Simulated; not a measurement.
# Sb4Cr4, PBE: a self-consistent calculation at fixed positions

Program: an electronic-structure code (development build), plane waves with its own PAW datasets. The cell is a known structure type with other elements put in, at an estimated volume. It was generated, and needn't be a real material.

## Input

Lengths are in Å, energies in eV and positions fractional. Keys for the starting density, mixing and convergence are left out.

```yaml
crystal:
  lattice:
    - [0.0, 6.865794, 0.0]
    - [-1.981986, 3.432897, 5.416119]
    - [1.981986, 3.432897, 5.416119]
  atoms:
    - { symbol: Sb, position: [0.20835, 0.12505, 0.12495] }
    - { symbol: Sb, position: [0.70835, 0.62505, 0.62495] }
    - { symbol: Sb, position: [0.29165, 0.37505, 0.37495] }
    - { symbol: Sb, position: [0.79165, 0.87505, 0.87495] }
    - { symbol: Cr, position: [0.0, 0.0, 0.0], spin: 3, spin_axis: [0.2225, 0.76211, 0.60801] }
    - { symbol: Cr, position: [0.5, 0.5, 0.5], spin: 3, spin_axis: [-0.34362, -0.01336, -0.93901] }
    - { symbol: Cr, position: [0.25, 0.75, 0.75], spin: 3, spin_axis: [0.2225, 0.76211, 0.60801] }
    - { symbol: Cr, position: [0.75, 0.25, 0.25], spin: 3, spin_axis: [-0.34362, -0.01336, -0.93901] }
kpoints:
  mp_grid: { grid: [3, 5, 5], shift: [0.5, 0.5, 0.5] }
magnetization:
  noncollinear: true
  spin_orbit: false
scf:
  occupations: { method: fermi_dirac }
hamiltonian:
  pseudopotentials: { kind: paw }
  xc: pbe
basis:
  ecutwfc: 420
```

## Result

- Free energy: -39448.0191 eV per cell, -4931.0024 eV per atom (its zero depends on the PAW datasets)
- Energy extrapolated to zero smearing: -39447.9486 eV per cell
- Valence electrons: 116
- k-points at the start of the run: 75 (the crystal's symmetry wasn't imposed)
- Spin: spinor wavefunctions
- Total spin moment of the cell: about (0.0, 0.0, 0.0) μB

Electrons near each atom are the smooth valence density's integral over a sphere (radii in Å: Sb 1.40, Cr 1.40). The spheres may overlap, only waves up to 11 Å⁻¹ are summed, and the values aren't ionic charges. The spin moments are the program's own, under a smooth weight round each atom that overlaps its neighbours', so an atom can show some of a neighbour's spin and they needn't add up to the total.

| Atom | Electrons | Spin moment (x, y, z), μB |
|---|---|---|
| Sb 1 | 13.38 | 0.00, 0.00, 0.00 |
| Sb 2 | 13.38 | 0.00, 0.00, 0.00 |
| Sb 3 | 13.38 | 0.00, 0.00, 0.00 |
| Sb 4 | 13.38 | 0.00, 0.00, 0.00 |
| Cr 5 | 13.56 | 2.09, 0.04, -0.92 |
| Cr 6 | 13.56 | 2.09, 0.04, -0.92 |
| Cr 7 | 13.56 | -2.10, -0.04, 0.92 |
| Cr 8 | 13.56 | -2.10, -0.04, 0.92 |

Long-wave Fourier components of the smooth valence density, as its integral over the cell times exp(-iG·r), in electrons:

| h k l | d, Å | Re | Im |
|---|---|---|---|
| 1 0 1 | 3.433 | 21.2 | -0.01 |
| 1 1 0 | 3.433 | 21.2 | 0.01 |
| 2 1 1 | 3.433 | 21.2 | 0.00 |
| 1 0 -1 | 2.900 | 29.8 | -0.01 |
| 1 1 2 | 2.900 | -29.8 | -0.01 |
| 1 2 1 | 2.900 | -29.8 | 0.01 |
| 1 -1 0 | 2.900 | 29.8 | 0.01 |
| 2 0 0 | 2.900 | -29.8 | 0.00 |
| 2 2 2 | 2.900 | 29.8 | 0.00 |
| 0 2 2 | 2.708 | 2.26 | 0.00 |
| 1 2 3 | 2.126 | 40.7 | 0.00 |
| 1 3 2 | 2.126 | 40.7 | 0.00 |
| 1 -2 -1 | 2.126 | 40.7 | 0.00 |
| 1 -1 -2 | 2.126 | 40.7 | 0.00 |

This state isn't known to be the ground state.
